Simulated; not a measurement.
# O8Se4, r2SCAN with spin-orbit coupling: a self-consistent calculation at fixed positions

Program: an electronic-structure code (development build), plane waves with its own PAW datasets. The cell is a crystal's, with a point defect. It was generated, and needn't be a real material.

## Input

Lengths are in Å, energies in eV and positions fractional. Keys for the starting density, mixing and convergence are left out.

```yaml
crystal:
  lattice:
    - [5.162598, -0.023559, -0.051062]
    - [-0.020764, 4.276533, -0.115237]
    - [-0.075814, -0.194129, 7.623526]
  atoms:
    - { symbol: O, position: [0.229348, 0.149952, 0.844949] }
    - { symbol: O, position: [0.753967, 0.830898, 0.324297] }
    - { symbol: O, position: [0.756879, 0.14532, 0.837736] }
    - { symbol: O, position: [0.282251, 0.814981, 0.340176] }
    - { symbol: O, position: [0.490016, 0.63342, 0.993082] }
    - { symbol: Se, position: [0.538617, 0.34922, 0.462337] }
    - { symbol: O, position: [0.997666, 0.779976, 0.685772] }
    - { symbol: O, position: [0.005783, 0.247062, 0.190174] }
    - { symbol: O, position: [0.507852, 0.235712, 0.992969] }
    - { symbol: Se, position: [0.506207, 0.768213, 0.526342] }
    - { symbol: Se, position: [0.026009, 0.113596, 0.383992] }
    - { symbol: Se, position: [0.995881, 0.869908, 0.869019] }
kpoints:
  mp_grid: { grid: [4, 4, 3], shift: [0.0, 0.0, 0.0] }
magnetization:
  noncollinear: true
  spin_orbit: true
scf:
  occupations: { method: fermi_dirac }
hamiltonian:
  pseudopotentials: { kind: paw_fr }
  xc: r2scan
total_charge: 2
basis:
  ecutwfc: 500
```

## Result

- Free energy: -26429.1809 eV per cell, -2202.4317 eV per atom (its zero depends on the PAW datasets)
- Energy extrapolated to zero smearing: -26429.0711 eV per cell
- Valence electrons: 110
- k-points at the start of the run: 26
- Spin: spinor wavefunctions, with every site's spin moment under 0.01 μB

Electrons near each atom are the smooth valence density's integral over a sphere (radii in Å: O 0.95, Se 1.40). The spheres may overlap, only waves up to 11 Å⁻¹ are summed, and the values aren't ionic charges.

| Atom | Electrons |
|---|---|
| O 1 | 5.52 |
| O 2 | 5.50 |
| O 3 | 5.51 |
| O 4 | 5.63 |
| O 5 | 5.14 |
| Se 6 | 15.71 |
| O 7 | 6.12 |
| O 8 | 5.65 |
| O 9 | 5.08 |
| Se 10 | 16.05 |
| Se 11 | 16.15 |
| Se 12 | 17.73 |

Long-wave Fourier components of the smooth valence density, as its integral over the cell times exp(-iG·r), in electrons:

| h k l | d, Å | Re | Im |
|---|---|---|---|
| 0 0 1 | 7.614 | -18.0 | -0.03 |
| 1 0 0 | 5.162 | 0.36 | 1.91 |
| 1 0 -1 | 4.313 | 15.9 | -4.54 |
| 0 1 0 | 4.272 | 20.7 | 2.98 |
| 1 0 1 | 4.233 | 13.8 | 1.13 |
| 0 1 -1 | 3.812 | 13.0 | -7.34 |
| 0 0 2 | 3.807 | 16.1 | 36.4 |
| 0 1 1 | 3.645 | -8.30 | 0.08 |
| 1 -1 0 | 3.308 | 24.1 | -0.19 |
| 1 1 0 | 3.275 | 25.2 | -3.66 |
| 1 0 -2 | 3.094 | -34.8 | -11.6 |
| 1 1 -1 | 3.068 | 11.6 | 12.9 |
| 1 -1 1 | 3.065 | 11.7 | -8.11 |
| 1 0 2 | 3.035 | -32.7 | 14.2 |

A later search on this cell and these settings reached a state 24 meV per atom lower, so the state above isn't the ground state.
